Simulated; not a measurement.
# Cs2Fe4S6, r2SCAN: a self-consistent calculation at fixed positions

Program: an electronic-structure code (development build), plane waves with its own PAW datasets. The cell matches entry 9013450 of the Crystallography Open Database, at 1.047 times its volume per atom.

## Input

Lengths are in Å, energies in eV and positions fractional. Keys for the starting density, mixing and convergence are left out.

```yaml
crystal:
  lattice:
    - [4.83331995, 5.88093785, 0.0]
    - [4.83331995, -5.88093785, 0.0]
    - [0.0, 0.0, -5.5668505]
  atoms:
    - { symbol: Cs, position: [0.6684, 0.3316, 0.75] }
    - { symbol: Cs, position: [0.3316, 0.6684, 0.25] }
    - { symbol: Fe, position: [0.8582, 0.8582, 0.0] }
    - { symbol: Fe, position: [0.1418, 0.1418, 0.5] }
    - { symbol: Fe, position: [0.1418, 0.1418, 0.0] }
    - { symbol: Fe, position: [0.8582, 0.8582, 0.5] }
    - { symbol: S, position: [0.1155, 0.8845, 0.75] }
    - { symbol: S, position: [0.8845, 0.1155, 0.25] }
    - { symbol: S, position: [0.6234, 0.837, 0.75] }
    - { symbol: S, position: [0.3766, 0.163, 0.25] }
    - { symbol: S, position: [0.837, 0.6234, 0.25] }
    - { symbol: S, position: [0.163, 0.3766, 0.75] }
kpoints:
  mp_grid: { grid: [3, 3, 3], shift: [0.0, 0.0, 0.0] }
magnetization:
  spin_polarized: false
scf:
  occupations: { method: gaussian, width: 0.0111 }
  lower_state_search: "off"
hamiltonian:
  pseudopotentials: { kind: paw }
  xc: r2scan
basis:
  ecutwfc: 500
```

## Result

- Free energy: -34755.4169 eV per cell, -2896.2847 eV per atom (its zero depends on the PAW datasets)
- Energy extrapolated to zero smearing: -34755.4169 eV per cell
- Valence electrons: 118
- k-points at the start of the run: 8
- Spin: not polarised

Electrons near each atom are the smooth valence density's integral over a sphere (radii in Å: Cs 1.40, Fe 1.40, S 1.32). The spheres may overlap, only waves up to 11 Å⁻¹ are summed, and the values aren't ionic charges.

| Atom | Electrons |
|---|---|
| Cs 1 | 6.68 |
| Cs 2 | 6.68 |
| Fe 3 | 15.78 |
| Fe 4 | 15.78 |
| Fe 5 | 15.78 |
| Fe 6 | 15.78 |
| S 7 | 5.33 |
| S 8 | 5.33 |
| S 9 | 5.31 |
| S 10 | 5.31 |
| S 11 | 5.31 |
| S 12 | 5.31 |

Long-wave Fourier components of the smooth valence density, as its integral over the cell times exp(-iG·r), in electrons:

| h k l | d, Å | Re | Im |
|---|---|---|---|
| 0 1 0 | 7.468 | 36.3 | 0.00 |
| 1 0 0 | 7.468 | 36.3 | 0.00 |
| 1 -1 0 | 5.881 | 56.6 | 0.00 |
| 1 1 0 | 4.833 | -8.89 | 0.00 |
| 0 1 1 | 4.463 | 2.39 | 0.00 |
| 0 1 -1 | 4.463 | -2.39 | 0.00 |
| 1 0 1 | 4.463 | -2.39 | 0.00 |
| 1 0 -1 | 4.463 | 2.39 | 0.00 |
| 1 -1 1 | 4.043 | 0.61 | 0.00 |
| 1 -1 -1 | 4.043 | -0.61 | 0.00 |
| 0 2 0 | 3.734 | -17.4 | 0.00 |
| 2 0 0 | 3.734 | -17.4 | 0.00 |
| 1 -2 0 | 3.633 | 36.5 | 0.00 |
| 2 -1 0 | 3.633 | 36.5 | 0.00 |

This state isn't known to be the ground state.
